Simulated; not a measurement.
# NaCoZr2F10, r2SCAN: a self-consistent calculation at fixed positions

Program: an electronic-structure code (development build), plane waves with its own PAW datasets. The cell is a crystal's, with a point defect. It was generated, and needn't be a real material.

## Input

Lengths are in Å, energies in eV and positions fractional. Keys for the starting density, mixing and convergence are left out.

```yaml
crystal:
  lattice:
    - [4.600798, 3.367604, 0.028569]
    - [4.674084, -3.466439, -0.019646]
    - [3.504866, -0.087367, -7.195775]
  atoms:
    - { symbol: Na, position: [0.019803, 0.985033, 0.989925] }
    - { symbol: Co, position: [0.054505, 0.009939, 0.461068] }
    - { symbol: Zr, position: [0.494444, 0.521907, 0.759218] }
    - { symbol: Zr, position: [0.493406, 0.481896, 0.249948] }
    - { symbol: F, position: [0.53326, 0.519249, 0.481098] }
    - { symbol: F, position: [0.350432, 0.672706, 0.000385] }
    - { symbol: F, position: [0.649207, 0.318465, 0.974217] }
    - { symbol: F, position: [0.283048, 0.203826, 0.331037] }
    - { symbol: F, position: [0.750364, 0.779505, 0.629328] }
    - { symbol: F, position: [0.265293, 0.256713, 0.880626] }
    - { symbol: F, position: [0.740473, 0.775776, 0.088938] }
    - { symbol: F, position: [0.193321, 0.829763, 0.687076] }
    - { symbol: F, position: [0.220501, 0.721153, 0.309777] }
    - { symbol: F, position: [0.781609, 0.246214, 0.648496] }
kpoints:
  mp_grid: { grid: [4, 4, 3], shift: [0.0, 0.5, 0.5] }
magnetization:
  spin_polarized: false
scf:
  occupations: { method: fermi_dirac }
  lower_state_search: "off"
hamiltonian:
  pseudopotentials: { kind: paw }
  xc: r2scan
total_charge: 1
basis:
  ecutwfc: 500
```

## Result

- Free energy: -23125.6167 eV per cell, -1651.8298 eV per atom (its zero depends on the PAW datasets)
- Energy extrapolated to zero smearing: -23125.5319 eV per cell
- Valence electrons: 119
- k-points at the start of the run: 24
- Spin: not polarised

Electrons near each atom are the smooth valence density's integral over a sphere (radii in Å: Na 1.40, Co 1.39, Zr 1.40, F 0.96). The spheres may overlap, only waves up to 11 Å⁻¹ are summed, and the values aren't ionic charges.

| Atom | Electrons |
|---|---|
| Na 1 | 8.45 |
| Co 2 | 16.29 |
| Zr 3 | 9.93 |
| Zr 4 | 10.14 |
| F 5 | 6.78 |
| F 6 | 6.76 |
| F 7 | 6.75 |
| F 8 | 6.79 |
| F 9 | 6.68 |
| F 10 | 6.72 |
| F 11 | 6.67 |
| F 12 | 6.71 |
| F 13 | 6.81 |
| F 14 | 6.70 |

Long-wave Fourier components of the smooth valence density, as its integral over the cell times exp(-iG·r), in electrons:

| h k l | d, Å | Re | Im |
|---|---|---|---|
| 0 0 1 | 7.199 | -5.83 | 2.81 |
| 0 1 0 | 5.320 | -0.97 | 6.57 |
| 1 0 0 | 5.252 | -7.38 | -11.2 |
| 0 1 1 | 5.031 | -5.61 | -0.55 |
| 1 0 1 | 4.905 | -19.5 | 2.96 |
| 1 1 1 | 4.580 | -6.81 | 11.7 |
| 1 1 0 | 4.171 | 46.5 | -4.62 |
| 1 0 -1 | 3.792 | 0.09 | 2.06 |
| 0 1 -1 | 3.786 | -10.2 | -0.55 |
| 1 1 2 | 3.616 | 12.9 | -2.18 |
| 0 0 2 | 3.599 | 12.3 | 4.93 |
| 0 1 2 | 3.486 | 36.7 | -0.33 |
| 1 0 2 | 3.420 | 44.0 | 8.35 |
| 1 -1 0 | 3.416 | 39.8 | -8.72 |

This state isn't known to be the ground state.
